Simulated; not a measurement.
# YCsS2, r2SCAN with spin-orbit coupling: a self-consistent calculation at fixed positions

Program: an electronic-structure code (development build), plane waves with its own PAW datasets. The cell is a known structure type with other elements put in, at an estimated volume. It was generated, and needn't be a real material.

## Input

Lengths are in Å, energies in eV and positions fractional. Keys for the starting density, mixing and convergence are left out.

```yaml
crystal:
  lattice:
    - [4.345309, 0.0, 0.0]
    - [-2.172654, 3.763151, 0.0]
    - [-2.172654, 1.254384, 7.26595]
  atoms:
    - { symbol: "Y", position: [0.5, 0.5, 0.5] }
    - { symbol: Cs, position: [0.0, 0.0, 0.0] }
    - { symbol: S, position: [0.2426, 0.7574, 0.7278] }
    - { symbol: S, position: [0.7574, 0.2426, 0.2722] }
kpoints:
  mp_grid: { grid: [5, 5, 3], shift: [0.5, 0.5, 0.0] }
magnetization:
  noncollinear: true
  spin_orbit: true
scf:
  occupations: { method: fermi_dirac }
hamiltonian:
  pseudopotentials: { kind: paw_fr }
  xc: r2scan
basis:
  ecutwfc: 500
```

## Result

- Free energy: -11346.4835 eV per cell, -2836.6209 eV per atom (its zero depends on the PAW datasets)
- Energy extrapolated to zero smearing: -11346.4835 eV per cell
- Valence electrons: 32
- k-points at the start of the run: 24
- Spin: spinor wavefunctions, with every site's spin moment under 0.01 μB

Electrons near each atom are the smooth valence density's integral over a sphere (radii in Å: Y 1.40, Cs 1.40, S 1.32). The spheres may overlap, only waves up to 11 Å⁻¹ are summed, and the values aren't ionic charges.

| Atom | Electrons |
|---|---|
| Y 1 | 8.55 |
| Cs 2 | 6.77 |
| S 3 | 5.32 |
| S 4 | 5.32 |

Long-wave Fourier components of the smooth valence density, as the integral over the cell of the density times exp(-iG·r), in electrons:

| h k l | d, Å | Re | Im |
|---|---|---|---|
| 0 0 1 | 7.266 | -3.45 | 0.00 |
| 0 1 0 | 3.708 | -1.64 | 0.00 |
| 1 0 0 | 3.708 | -1.64 | 0.00 |
| 1 -1 -1 | 3.708 | -1.64 | 0.00 |
| 0 0 2 | 3.633 | 3.57 | 0.00 |
| 0 1 1 | 3.557 | 3.20 | 0.00 |
| 1 0 -1 | 3.557 | 3.20 | 0.00 |
| 1 -1 0 | 3.557 | 3.20 | 0.00 |
| 0 1 -1 | 3.097 | 14.2 | 0.00 |
| 1 -1 -2 | 3.097 | 14.2 | 0.00 |
| 1 0 1 | 3.097 | 14.2 | 0.00 |
| 0 1 2 | 2.849 | -1.04 | 0.00 |
| 1 0 -2 | 2.849 | -1.04 | 0.00 |
| 1 -1 1 | 2.849 | -1.04 | 0.00 |

This state isn't known to be the ground state.
